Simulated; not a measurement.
# Br2Ti, a composed functional: a self-consistent calculation at fixed positions

Program: an electronic-structure code (development build), plane waves with its own PAW datasets. The cell matches entry 1535971 of the Crystallography Open Database, at 0.984 times its volume per atom.

## Input

Lengths are in Å, energies in eV and positions fractional. Keys for the starting density, mixing and convergence are left out.

```yaml
crystal:
  lattice:
    - [3.609342, 0.0, 0.0]
    - [-1.804671, 3.125786, 0.0]
    - [0.0, 0.0, 6.456834]
  atoms:
    - { symbol: Br, position: [0.3333, 0.6667, 0.25], spin: 0.0 }
    - { symbol: Br, position: [0.6667, 0.3333, 0.75], spin: 0.0 }
    - { symbol: Ti, position: [0.0, 0.0, 0.0], spin: 1.0 }
kpoints:
  mp_grid: { grid: [6, 6, 3], shift: [0, 0, 0] }
magnetization:
  spin_polarized: true
scf:
  occupations: { method: methfessel_paxton, width: 0.0196 }
hamiltonian:
  pseudopotentials: { kind: paw }
  xc: { exchange: pbesol, correlation: pbesol, exx: { coeff: 0.181 } }
basis:
  ecutwfc: 420
```

## Result

- Free energy: -7977.4372 eV per cell, -2659.1457 eV per atom (its zero depends on the PAW datasets)
- Energy extrapolated to zero smearing: -7977.4372 eV per cell
- Valence electrons: 26
- k-points at the start of the run: 34
- Spin: collinear
- Total spin moment of the cell: about 2.0 μB

Electrons near each atom are the smooth valence density's integral over a sphere (radii in Å: Br 1.40, Ti 1.40). The spheres may overlap, only waves up to 11 Å⁻¹ are summed, and the values aren't ionic charges. The spin moments are the program's own, from other spheres that don't overlap.

| Atom | Electrons | Spin moment, μB |
|---|---|---|
| Br 1 | 6.19 | 0.01 |
| Br 2 | 6.19 | 0.01 |
| Ti 3 | 10.85 | 1.55 |

Long-wave Fourier components of the smooth valence density, as its integral over the cell times exp(-iG·r), in electrons:

| h k l | d, Å | Re | Im |
|---|---|---|---|
| 0 0 1 | 6.457 | 10.5 | 0.00 |
| 0 0 2 | 3.228 | 1.28 | 0.00 |
| 0 1 0 | 3.126 | 4.45 | 0.00 |
| 1 0 0 | 3.126 | 4.45 | 0.00 |
| 1 -1 0 | 3.126 | 4.44 | 0.00 |
| 0 1 1 | 2.813 | 11.3 | 0.00 |
| 0 1 -1 | 2.813 | 2.59 | 0.00 |
| 1 0 1 | 2.813 | 2.59 | 0.00 |
| 1 0 -1 | 2.813 | 11.3 | 0.00 |
| 1 -1 1 | 2.813 | 11.3 | 0.00 |
| 1 -1 -1 | 2.813 | 2.59 | 0.00 |
| 0 1 2 | 2.246 | 7.02 | 0.00 |
| 0 1 -2 | 2.246 | 6.95 | 0.00 |
| 1 0 2 | 2.246 | 6.95 | 0.00 |

This state isn't known to be the ground state.
